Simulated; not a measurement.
# SeO2Cu3, a composed functional: a self-consistent calculation at fixed positions

Program: an electronic-structure code (development build), plane waves with its own PAW datasets. The cell is a known structure type with other elements put in, then strained and with its atoms displaced. It was generated, and needn't be a real material.

## Input

Lengths are in Å, energies in eV and positions fractional. Keys for the starting density, mixing and convergence are left out.

```yaml
crystal:
  lattice:
    - [2.590477, 4.416029, 0.062548]
    - [-2.400187, 4.306165, 0.046497]
    - [0.016637, 0.06526, 5.043037]
  atoms:
    - { symbol: Se, position: [0.99288, 0.013893, 0.514749], spin: 0.0 }
    - { symbol: O, position: [0.339338, 0.327356, 0.192356], spin: 0.0 }
    - { symbol: O, position: [0.683989, 0.68184, 0.832705], spin: 0.0 }
    - { symbol: Cu, position: [0.4789, 0.982074, 0.013412], spin: 1.0 }
    - { symbol: Cu, position: [0.517156, 0.497555, 0.001759], spin: 1.0 }
    - { symbol: Cu, position: [0.030949, 0.481687, 0.983841], spin: 1.0 }
kpoints:
  mp_grid: { grid: [2, 3, 2], shift: [0, 0, 0] }
magnetization:
  spin_polarized: true
scf:
  occupations: { method: fermi_dirac }
hamiltonian:
  pseudopotentials: { kind: paw }
  xc: { exchange: pbesol, correlation: pbesol, exx: { coeff: 0.208 } }
basis:
  ecutwfc: 420
```

## Result

The hybrid ran on the mesh above. Its free energy and density were then corrected to a 4×4×4 mesh, by adding the change that a PBEsol run showed between the two meshes.

- Free energy: -26343.6027 eV per cell, -4390.6004 eV per atom (its zero depends on the PAW datasets)
- Valence electrons: 85
- k-points at the start of the run: 8
- Spin: collinear
- Total spin moment of the cell: about 3.1 μB

Electrons near each atom are the smooth valence density's integral over a sphere (radii in Å: Se 1.40, O 0.95, Cu 1.40). The spheres may overlap, only waves up to 11 Å⁻¹ are summed, and the values aren't ionic charges. The spin moments are the program's own, from other spheres that don't overlap.

| Atom | Electrons | Spin moment, μB |
|---|---|---|
| Se 1 | 14.44 | 1.52 |
| O 2 | 5.84 | 0.14 |
| O 3 | 6.01 | 0.16 |
| Cu 4 | 20.30 | 0.27 |
| Cu 5 | 19.62 | 0.29 |
| Cu 6 | 19.76 | 0.29 |

Long-wave Fourier components of the smooth valence density, as its integral over the cell times exp(-iG·r), in electrons:

| h k l | d, Å | Re | Im |
|---|---|---|---|
| 0 0 1 | 5.042 | 41.9 | 0.99 |
| 1 0 0 | 4.412 | -8.52 | -2.69 |
| 1 1 0 | 4.357 | -9.16 | -4.14 |
| 0 1 0 | 4.249 | -8.17 | -1.28 |
| 1 0 1 | 3.350 | -35.9 | 1.62 |
| 1 1 1 | 3.338 | -21.8 | -3.63 |
| 1 0 -1 | 3.291 | -20.8 | -7.74 |
| 0 1 1 | 3.261 | -35.1 | 0.19 |
| 1 1 -1 | 3.256 | -34.4 | -3.76 |
| 0 1 -1 | 3.237 | -20.6 | 2.55 |
| 2 1 0 | 2.559 | 3.83 | 9.89 |
| 0 0 2 | 2.521 | 43.9 | -0.79 |
| 1 -1 0 | 2.494 | 4.42 | 3.09 |
| 1 2 0 | 2.463 | 4.55 | -5.32 |

This state isn't known to be the ground state.
